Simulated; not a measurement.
# Se2Tm2, r2SCAN +U: a self-consistent calculation at fixed positions

Program: an electronic-structure code (development build), plane waves with its own PAW datasets. The cell matches entry 1538049 of the Crystallography Open Database, at 1.031 times its volume per atom.

## Input

Lengths are in Å, energies in eV and positions fractional. Keys for the starting density, mixing and convergence are left out.

```yaml
crystal:
  lattice:
    - [2.882234, 2.882234, 5.764468]
    - [-2.882234, 2.882234, 0.0]
    - [2.882234, 2.882234, 0.0]
  atoms:
    - { symbol: Se, position: [0.0, 0.0, 0.0] }
    - { symbol: Se, position: [0.5, 0.5, 0.0] }
    - { symbol: Tm, position: [0.0, 0.5, 0.5], spin: 2.0 }
    - { symbol: Tm, position: [0.5, 0.0, 0.5], spin: 2.0 }
kpoints:
  mp_grid: { grid: [3, 5, 5], shift: [0.5, 0.0, 0.5] }
magnetization:
  spin_polarized: true
scf:
  occupations: { method: fermi_dirac }
hamiltonian:
  pseudopotentials: { kind: paw }
  xc: r2scan
  hubbard:
    projectors: all-electron-ortho-atomic
    sites:
      - { species: Tm, l: f, u_eff: 5.5 }
      - { species: Se, l: p, u_eff: 0.0 }
    v: [{ species: [Tm, Se], l: [f, p], v: 1.08, r_cut: 3.459 }]
basis:
  ecutwfc: 500
```

## Result

- Free energy: -36809.7647 eV per cell, -9202.4412 eV per atom (its zero depends on the PAW datasets)
- Energy extrapolated to zero smearing: -36809.7524 eV per cell
- Valence electrons: 78
- k-points at the start of the run: 24
- Spin: collinear
- Total spin moment of the cell: about 2.0 μB

Electrons near each atom are the smooth valence density's integral over a sphere (radii in Å: Se 1.40, Tm 1.40). The spheres may overlap, only waves up to 11 Å⁻¹ are summed, and the values aren't ionic charges. The spin moments are the program's own, from other spheres that don't overlap.

| Atom | Electrons | Spin moment, μB |
|---|---|---|
| Se 1 | 15.20 | 0.00 |
| Se 2 | 15.20 | 0.00 |
| Tm 3 | 20.92 | 1.04 |
| Tm 4 | 20.92 | 1.04 |

Long-wave Fourier components of the smooth valence density, as its integral over the cell times exp(-iG·r), in electrons:

| h k l | d, Å | Re | Im |
|---|---|---|---|
| 0 0 1 | 3.328 | -10.2 | 0.00 |
| 1 1 0 | 3.328 | -10.2 | 0.00 |
| 1 -1 0 | 3.328 | -10.2 | 0.00 |
| 2 0 1 | 3.328 | -10.2 | 0.00 |
| 1 1 1 | 2.882 | 52.5 | 0.00 |
| 1 -1 1 | 2.882 | 52.5 | 0.00 |
| 2 0 0 | 2.882 | 52.5 | 0.00 |
| 0 2 0 | 2.038 | 39.7 | 0.00 |
| 1 1 -1 | 2.038 | 39.7 | 0.00 |
| 1 -1 -1 | 2.038 | 39.7 | 0.00 |
| 2 0 2 | 2.038 | 39.7 | 0.00 |
| 3 1 1 | 2.038 | 39.7 | 0.00 |
| 3 -1 1 | 2.038 | 39.7 | 0.00 |
| 0 2 1 | 1.738 | -6.97 | 0.00 |

This state isn't known to be the ground state. An open f shell has many self-consistent states, and a run often ends in a higher one.
